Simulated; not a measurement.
# Cu2La2Se2O2, PBE +U: a self-consistent calculation at fixed positions

Program: an electronic-structure code (development build), plane waves with its own PAW datasets. The cell is strained, with displaced atoms. It was generated, and needn't be a real material.

## Input

Lengths are in Å, energies in eV and positions fractional. Keys for the starting density, mixing and convergence are left out.

```yaml
crystal:
  lattice:
    - [3.957505, -0.04769, 0.047445]
    - [-0.04769, 3.997612, 0.07887]
    - [0.102628, 0.170601, 8.876583]
  atoms:
    - { symbol: Cu, position: [0.204115, 0.768894, 0.487886] }
    - { symbol: Cu, position: [0.75756, 0.234353, 0.51371] }
    - { symbol: La, position: [0.271889, 0.255407, 0.137614] }
    - { symbol: La, position: [0.746829, 0.756511, 0.859255] }
    - { symbol: Se, position: [0.28029, 0.23711, 0.670872] }
    - { symbol: Se, position: [0.74929, 0.766602, 0.33883] }
    - { symbol: O, position: [0.262532, 0.744383, 0.002396] }
    - { symbol: O, position: [0.758364, 0.258505, 0.993251] }
kpoints:
  mp_grid: { grid: [5, 5, 2], shift: [0.0, 0.5, 0.0] }
magnetization:
  spin_polarized: true
scf:
  occupations: { method: fermi_dirac }
hamiltonian:
  pseudopotentials: { kind: paw }
  xc: pbe
  hubbard:
    projectors: all-electron-ortho-atomic
    sites: [{ species: Cu, l: d, u_eff: 4.72 }]
basis:
  ecutwfc: 420
```

## Result

- Free energy: -37833.5176 eV per cell, -4729.1897 eV per atom (its zero depends on the PAW datasets)
- Energy extrapolated to zero smearing: -37833.5176 eV per cell
- Valence electrons: 104
- k-points at the start of the run: 26
- Spin: collinear, with every site's spin moment under 0.01 μB

Electrons near each atom are the smooth valence density's integral over a sphere (radii in Å: Cu 1.40, La 1.40, Se 1.40, O 0.95). The spheres may overlap, only waves up to 11 Å⁻¹ are summed, and the values aren't ionic charges.

| Atom | Electrons |
|---|---|
| Cu 1 | 18.72 |
| Cu 2 | 18.72 |
| La 3 | 8.34 |
| La 4 | 8.37 |
| Se 5 | 15.24 |
| Se 6 | 15.28 |
| O 7 | 5.74 |
| O 8 | 5.74 |

Long-wave Fourier components of the smooth valence density, as its integral over the cell times exp(-iG·r), in electrons:

| h k l | d, Å | Re | Im |
|---|---|---|---|
| 0 0 1 | 8.870 | -27.9 | 0.94 |
| 0 0 2 | 4.435 | 28.2 | 0.72 |
| 0 1 0 | 3.994 | 5.48 | -0.06 |
| 1 0 0 | 3.956 | 1.85 | 0.95 |
| 0 1 1 | 3.697 | 10.6 | -0.59 |
| 1 0 1 | 3.646 | 5.15 | -3.19 |
| 0 1 -1 | 3.590 | -20.5 | -0.74 |
| 1 0 -1 | 3.581 | -14.7 | 0.37 |
| 0 1 2 | 3.028 | -29.6 | 1.62 |
| 1 0 2 | 2.988 | -16.6 | 4.10 |
| 0 0 3 | 2.957 | -4.53 | -1.40 |
| 1 0 -2 | 2.917 | 27.7 | -1.24 |
| 0 1 -2 | 2.912 | 31.8 | 0.46 |
| 1 -1 0 | 2.846 | -8.01 | -4.93 |

This state isn't known to be the ground state.
